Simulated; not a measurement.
# Ir4Si4, a composed functional: a self-consistent calculation at fixed positions

Program: an electronic-structure code (development build), plane waves with its own PAW datasets. The cell is a known structure type with other elements put in, at an estimated volume. It was generated, and needn't be a real material.

## Input

Lengths are in Å, energies in eV and positions fractional. Keys for the starting density, mixing and convergence are left out.

```yaml
crystal:
  lattice:
    - [5.36989219, 0.0, 0.0]
    - [0.0, 3.45745448, 0.0]
    - [0.0, 0.0, 5.82042738]
  atoms:
    - { symbol: Ir, position: [0.00785, 0.25, 0.18731] }
    - { symbol: Ir, position: [0.49215, 0.75, 0.68731] }
    - { symbol: Ir, position: [0.50785, 0.25, 0.31269] }
    - { symbol: Ir, position: [0.99215, 0.75, 0.81269] }
    - { symbol: Si, position: [0.32152, 0.75, 0.08166] }
    - { symbol: Si, position: [0.17848, 0.25, 0.58166] }
    - { symbol: Si, position: [0.82152, 0.75, 0.41834] }
    - { symbol: Si, position: [0.67848, 0.25, 0.91834] }
kpoints:
  mp_grid: { grid: [4, 5, 3], shift: [0.0, 0.5, 0.0] }
magnetization:
  spin_polarized: false
scf:
  occupations: { method: fermi_dirac, width: 0.062 }
  lower_state_search: "off"
hamiltonian:
  pseudopotentials: { kind: paw }
  xc: { exchange: { pbe: 0.52, rpw86: 0.48 }, correlation: lda }
basis:
  ecutwfc: 420
```

## Result

- Free energy: -50872.6993 eV per cell, -6359.0874 eV per atom (its zero depends on the PAW datasets)
- Energy extrapolated to zero smearing: -50872.6805 eV per cell
- Valence electrons: 84
- k-points at the start of the run: 18
- Spin: not polarised

Electrons near each atom are the smooth valence density's integral over a sphere (radii in Å: Ir 1.40, Si 1.40). The spheres may overlap, only waves up to 11 Å⁻¹ are summed, and the values aren't ionic charges.

| Atom | Electrons |
|---|---|
| Ir 1 | 16.53 |
| Ir 2 | 16.53 |
| Ir 3 | 16.53 |
| Ir 4 | 16.53 |
| Si 5 | 4.18 |
| Si 6 | 4.18 |
| Si 7 | 4.18 |
| Si 8 | 4.18 |

Long-wave Fourier components of the smooth valence density, as its integral over the cell times exp(-iG·r), in electrons:

| h k l | d, Å | Re | Im |
|---|---|---|---|
| 1 0 1 | 3.947 | 16.0 | 0.00 |
| 1 0 -1 | 3.947 | 16.0 | 0.00 |
| 0 1 1 | 2.973 | -34.5 | 0.00 |
| 0 1 -1 | 2.973 | 34.5 | 0.00 |
| 0 0 2 | 2.910 | -25.4 | 0.00 |
| 2 0 0 | 2.685 | 33.5 | 0.00 |
| 1 1 1 | 2.601 | 1.56 | 0.00 |
| 1 1 -1 | 2.601 | 1.56 | 0.00 |
| 1 -1 1 | 2.601 | -1.56 | 0.00 |
| 1 -1 -1 | 2.601 | -1.56 | 0.00 |
| 1 0 2 | 2.559 | -3.07 | 0.00 |
| 1 0 -2 | 2.559 | 3.07 | 0.00 |
| 2 0 1 | 2.438 | -2.02 | 0.00 |
| 2 0 -1 | 2.438 | 2.02 | 0.00 |

This state isn't known to be the ground state.
